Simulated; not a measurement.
# S4Tl3Ta, PBE: a self-consistent calculation at fixed positions

Program: an electronic-structure code (development build), plane waves with its own PAW datasets. The cell is a crystal's, with a point defect. It was generated, and needn't be a real material.

## Input

Lengths are in Å, energies in eV and positions fractional. Keys for the starting density, mixing and convergence are left out.

```yaml
crystal:
  lattice:
    - [-3.897226, 3.908906, 3.811673]
    - [3.930466, -3.861673, 3.797679]
    - [3.897178, 3.861625, -3.76444]
  atoms:
    - { symbol: S, position: [0.340506, 0.346709, 0.350516] }
    - { symbol: Tl, position: [0.631498, 0.012345, 0.998319] }
    - { symbol: S, position: [0.980752, 0.979527, 0.627628] }
    - { symbol: S, position: [0.019188, 0.656717, 0.029302] }
    - { symbol: S, position: [0.980963, 0.478, 0.490889] }
    - { symbol: Tl, position: [0.500877, 0.976509, 0.496204] }
    - { symbol: Tl, position: [0.5185, 0.514988, 0.017928] }
    - { symbol: Ta, position: [0.015198, 0.030545, 0.011813] }
kpoints:
  mp_grid: { grid: [4, 4, 3], shift: [0.5, 0.0, 0.5] }
magnetization:
  spin_polarized: false
scf:
  occupations: { method: fermi_dirac }
  lower_state_search: "off"
hamiltonian:
  pseudopotentials: { kind: paw }
  xc: pbe
basis:
  ecutwfc: 420
```

## Result

- Free energy: -47871.7976 eV per cell, -5983.9747 eV per atom (its zero depends on the PAW datasets)
- Energy extrapolated to zero smearing: -47871.7273 eV per cell
- Valence electrons: 76
- k-points at the start of the run: 24
- Spin: not polarised

Electrons near each atom are the smooth valence density's integral over a sphere (radii in Å: S 1.32, Tl 1.40, Ta 1.40). The spheres may overlap, only waves up to 11 Å⁻¹ are summed, and the values aren't ionic charges.

| Atom | Electrons |
|---|---|
| S 1 | 5.33 |
| Tl 2 | 11.35 |
| S 3 | 5.20 |
| S 4 | 5.12 |
| S 5 | 4.88 |
| Tl 6 | 11.16 |
| Tl 7 | 11.15 |
| Ta 8 | 11.30 |

Long-wave Fourier components of the smooth valence density, as the integral over the cell of the density times exp(-iG·r), in electrons:

| h k l | d, Å | Re | Im |
|---|---|---|---|
| 1 -1 0 | 5.515 | 4.27 | 6.02 |
| 0 0 1 | 5.514 | 14.3 | -3.62 |
| 0 1 0 | 5.479 | 15.0 | -0.24 |
| 1 0 0 | 5.470 | -5.96 | 4.49 |
| 1 0 -1 | 5.433 | 5.05 | 3.72 |
| 0 1 -1 | 5.403 | 3.02 | -3.46 |
| 1 -1 -1 | 3.914 | 16.2 | 3.38 |
| 1 -1 1 | 3.885 | 15.2 | 1.13 |
| 1 1 -1 | 3.804 | 17.4 | 2.56 |
| 0 1 1 | 3.192 | -2.03 | 5.85 |
| 1 0 1 | 3.183 | -1.43 | 9.02 |
| 1 -2 0 | 3.179 | -10.3 | 12.4 |
| 2 -1 -1 | 3.174 | -5.50 | -9.61 |
| 2 -1 0 | 3.173 | 3.31 | -11.9 |

This state isn't known to be the ground state.
